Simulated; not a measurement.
# F14I2, a composed functional: a self-consistent calculation at fixed positions

Program: an electronic-structure code (development build), plane waves with its own PAW datasets. The cell is strained, with displaced atoms. It was generated, and needn't be a real material.

## Input

Lengths are in Å, energies in eV and positions fractional. Keys for the starting density, mixing and convergence are left out.

```yaml
crystal:
  lattice:
    - [-8.555628, -0.006575, -0.059614]
    - [0.017604, -4.24949, 3.107055]
    - [0.024276, 4.292381, 3.169016]
  atoms:
    - { symbol: F, position: [0.928807, 0.16679, 0.335835] }
    - { symbol: F, position: [0.068226, 0.337881, 0.172457] }
    - { symbol: F, position: [0.567206, 0.660676, 0.84179] }
    - { symbol: F, position: [0.431051, 0.834946, 0.664237] }
    - { symbol: I, position: [0.002069, 0.999523, 0.993403] }
    - { symbol: I, position: [0.501214, 0.499352, 0.499608] }
    - { symbol: F, position: [0.165667, 0.914698, 0.162189] }
    - { symbol: F, position: [0.835133, 0.16128, 0.915416] }
    - { symbol: F, position: [0.331619, 0.411964, 0.657119] }
    - { symbol: F, position: [0.669234, 0.655355, 0.411739] }
    - { symbol: F, position: [0.001541, 0.293814, 0.294979] }
    - { symbol: F, position: [0.499385, 0.789488, 0.79473] }
    - { symbol: F, position: [0.884819, 0.935224, 0.264626] }
    - { symbol: F, position: [0.118253, 0.266671, 0.937849] }
    - { symbol: F, position: [0.61629, 0.435693, 0.759349] }
    - { symbol: F, position: [0.383873, 0.766464, 0.439799] }
kpoints:
  mp_grid: { grid: [2, 4, 4], shift: [0.0, 0.0, 0.5] }
magnetization:
  spin_polarized: false
scf:
  occupations: { method: fermi_dirac }
  lower_state_search: "off"
hamiltonian:
  pseudopotentials: { kind: paw }
  xc: { exchange: r2scan, correlation: pbesol }
basis:
  ecutwfc: 500
```

## Result

- Free energy: -26263.8681 eV per cell, -1641.4918 eV per atom (its zero depends on the PAW datasets)
- Energy extrapolated to zero smearing: -26263.8617 eV per cell
- Valence electrons: 132
- k-points at the start of the run: 16
- Spin: not polarised

Electrons near each atom are the smooth valence density's integral over a sphere (radii in Å: F 0.96, I 1.40). The spheres may overlap, only waves up to 11 Å⁻¹ are summed, and the values aren't ionic charges.

| Atom | Electrons |
|---|---|
| F 1 | 9.58 |
| F 2 | 9.66 |
| F 3 | 9.65 |
| F 4 | 9.64 |
| I 5 | 17.68 |
| I 6 | 17.87 |
| F 7 | 6.90 |
| F 8 | 6.91 |
| F 9 | 6.89 |
| F 10 | 6.90 |
| F 11 | 10.94 |
| F 12 | 10.76 |
| F 13 | 7.59 |
| F 14 | 7.45 |
| F 15 | 7.65 |
| F 16 | 7.63 |

Long-wave Fourier components of the smooth valence density, as its integral over the cell times exp(-iG·r), in electrons:

| h k l | d, Å | Re | Im |
|---|---|---|---|
| 1 0 0 | 8.555 | 0.17 | -0.22 |
| 0 0 1 | 5.091 | -0.46 | 0.11 |
| 0 1 0 | 5.023 | -0.54 | -0.21 |
| 1 0 -1 | 4.398 | 37.9 | 37.2 |
| 1 0 1 | 4.353 | 38.3 | -37.4 |
| 1 -1 0 | 4.351 | 38.4 | 36.9 |
| 1 1 0 | 4.313 | 38.3 | -37.7 |
| 2 0 0 | 4.277 | 42.4 | -0.35 |
| 0 1 -1 | 4.271 | 37.2 | 0.07 |
| 1 1 -1 | 3.823 | -1.60 | -0.96 |
| 1 -1 1 | 3.819 | 1.86 | 0.72 |
| 2 0 -1 | 3.294 | -1.68 | -17.1 |
| 2 -1 0 | 3.273 | 2.51 | 16.6 |
| 2 0 1 | 3.256 | 2.17 | -16.2 |

This state isn't known to be the ground state.
